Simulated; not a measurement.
# F6ZrMnCs2, r2SCAN: a self-consistent calculation at fixed positions

Program: an electronic-structure code (development build), plane waves with its own PAW datasets. The cell is a slab in vacuum. It was generated, and needn't be a real material.

## Input

Lengths are in Å, energies in eV and positions fractional. Keys for the starting density, mixing and convergence are left out.

```yaml
crystal:
  lattice:
    - [6.265929, 0.0, 0.0]
    - [0.184007, -6.354489, 0.0]
    - [0.0, 0.0, 19.68124896]
  atoms:
    - { symbol: F, position: [0.099161, 0.901458, 0.52627451] }
    - { symbol: F, position: [0.330994, 0.103104, 0.43491761] }
    - { symbol: F, position: [0.624418, 0.38492, 0.56811684] }
    - { symbol: F, position: [0.892494, 0.69365, 0.43188316] }
    - { symbol: F, position: [0.320703, 0.694916, 0.43737988] }
    - { symbol: F, position: [0.887017, 0.120538, 0.43986181] }
    - { symbol: Zr, position: [0.611617, 0.382198, 0.43432645] }
    - { symbol: Mn, position: [0.079884, 0.875567, 0.44060958] }
    - { symbol: Cs, position: [0.611263, 0.871308, 0.55605158] }
    - { symbol: Cs, position: [0.069712, 0.419507, 0.54446019] }
kpoints:
  mp_grid: { grid: [3, 3, 1], shift: [0.5, 0.5, 0.0] }
magnetization:
  spin_polarized: true
scf:
  occupations: { method: gaussian, width: 0.0957 }
hamiltonian:
  pseudopotentials: { kind: paw }
  xc: r2scan
efield:
  axis: 3
  dipole_correction: true
basis:
  ecutwfc: 500
```

## Result

- Free energy: -24335.3012 eV per cell, -2433.5301 eV per atom (its zero depends on the PAW datasets)
- Energy extrapolated to zero smearing: -24335.3011 eV per cell
- Valence electrons: 87
- k-points at the start of the run: 5
- Spin: collinear
- Total spin moment of the cell: about 7.0 μB

Electrons near each atom are the smooth valence density's integral over a sphere (radii in Å: F 0.96, Zr 1.40, Mn 1.40, Cs 1.40). The spheres may overlap, only waves up to 11 Å⁻¹ are summed, and the values aren't ionic charges. The spin moments are the program's own, from other spheres that don't overlap.

| Atom | Electrons | Spin moment, μB |
|---|---|---|
| F 1 | 6.85 | 0.10 |
| F 2 | 6.69 | 0.01 |
| F 3 | 6.67 | 0.01 |
| F 4 | 6.85 | 0.07 |
| F 5 | 6.75 | 0.04 |
| F 6 | 6.75 | 0.03 |
| Zr 7 | 9.77 | 1.06 |
| Mn 8 | 16.18 | 3.40 |
| Cs 9 | 6.68 | 0.01 |
| Cs 10 | 6.69 | 0.01 |

Long-wave Fourier components of the smooth valence density, as its integral over the cell times exp(-iG·r), in electrons:

| h k l | d, Å | Re | Im |
|---|---|---|---|
| 0 0 1 | 19.681 | -80.1 | -11.7 |
| 0 0 2 | 9.841 | 61.1 | 20.9 |
| 0 0 3 | 6.560 | -34.8 | -25.8 |
| 0 1 0 | 6.354 | 7.16 | 7.84 |
| 1 0 0 | 6.263 | 10.0 | -1.30 |
| 0 1 1 | 6.047 | -3.96 | -11.5 |
| 0 1 -1 | 6.047 | -10.2 | -3.48 |
| 1 0 1 | 5.968 | -13.2 | -2.49 |
| 1 0 -1 | 5.968 | -6.65 | 5.90 |
| 0 1 2 | 5.338 | 1.08 | 13.8 |
| 0 1 -2 | 5.338 | 12.3 | -0.86 |
| 1 0 2 | 5.284 | 15.3 | 4.79 |
| 1 0 -2 | 5.284 | 3.60 | -10.2 |
| 0 0 4 | 4.920 | 6.94 | 25.8 |

This state isn't known to be the ground state.
